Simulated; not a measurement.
# Tm3V, a composed functional: a self-consistent calculation at fixed positions

Program: an electronic-structure code (development build), plane waves with its own PAW datasets. The cell is a known structure type with other elements put in, at an estimated volume. It was generated, and needn't be a real material.

## Input

Lengths are in Å, energies in eV and positions fractional. Keys for the starting density, mixing and convergence are left out.

```yaml
crystal:
  lattice:
    - [5.0508433, 0.0, 0.0]
    - [0.0, 5.0508433, 0.0]
    - [0.0, 0.0, 5.0508433]
  atoms:
    - { symbol: Tm, position: [0.0, 0.5, 0.5] }
    - { symbol: Tm, position: [0.5, 0.0, 0.5] }
    - { symbol: Tm, position: [0.5, 0.5, 0.0] }
    - { symbol: V, position: [0.0, 0.0, 0.0] }
kpoints:
  mp_grid: { grid: [4, 4, 4], shift: [0.5, 0.5, 0.5] }
magnetization:
  spin_polarized: false
scf:
  occupations: { method: gaussian, width: 0.1179 }
  lower_state_search: standard
hamiltonian:
  pseudopotentials: { kind: paw }
  xc: { exchange: r2scan, correlation: pbesol }
basis:
  ecutwfc: 500
```

## Result

- Free energy: -41717.0392 eV per cell, -10429.2598 eV per atom (its zero depends on the PAW datasets)
- Energy extrapolated to zero smearing: -41716.9171 eV per cell
- Valence electrons: 82
- k-points at the start of the run: 4
- Spin: not polarised

Electrons near each atom are the smooth valence density's integral over a sphere (radii in Å: Tm 1.40, V 1.40). The spheres may overlap, only waves up to 11 Å⁻¹ are summed, and the values aren't ionic charges.

| Atom | Electrons |
|---|---|
| Tm 1 | 20.78 |
| Tm 2 | 20.78 |
| Tm 3 | 20.78 |
| V 4 | 11.54 |

Long-wave Fourier components of the smooth valence density, as its integral over the cell times exp(-iG·r), in electrons:

| h k l | d, Å | Re | Im |
|---|---|---|---|
| 0 0 1 | 5.051 | -8.68 | 0.00 |
| 0 1 0 | 5.051 | -8.68 | 0.00 |
| 1 0 0 | 5.051 | -8.68 | 0.00 |
| 0 1 1 | 3.571 | -7.96 | 0.00 |
| 0 1 -1 | 3.571 | -7.96 | 0.00 |
| 1 0 1 | 3.571 | -7.96 | 0.00 |
| 1 0 -1 | 3.571 | -7.96 | 0.00 |
| 1 1 0 | 3.571 | -7.96 | 0.00 |
| 1 -1 0 | 3.571 | -7.96 | 0.00 |
| 1 1 1 | 2.916 | 54.4 | 0.00 |
| 1 1 -1 | 2.916 | 54.4 | 0.00 |
| 1 -1 1 | 2.916 | 54.4 | 0.00 |
| 1 -1 -1 | 2.916 | 54.4 | 0.00 |
| 0 0 2 | 2.525 | 49.8 | 0.00 |

This state isn't known to be the ground state.
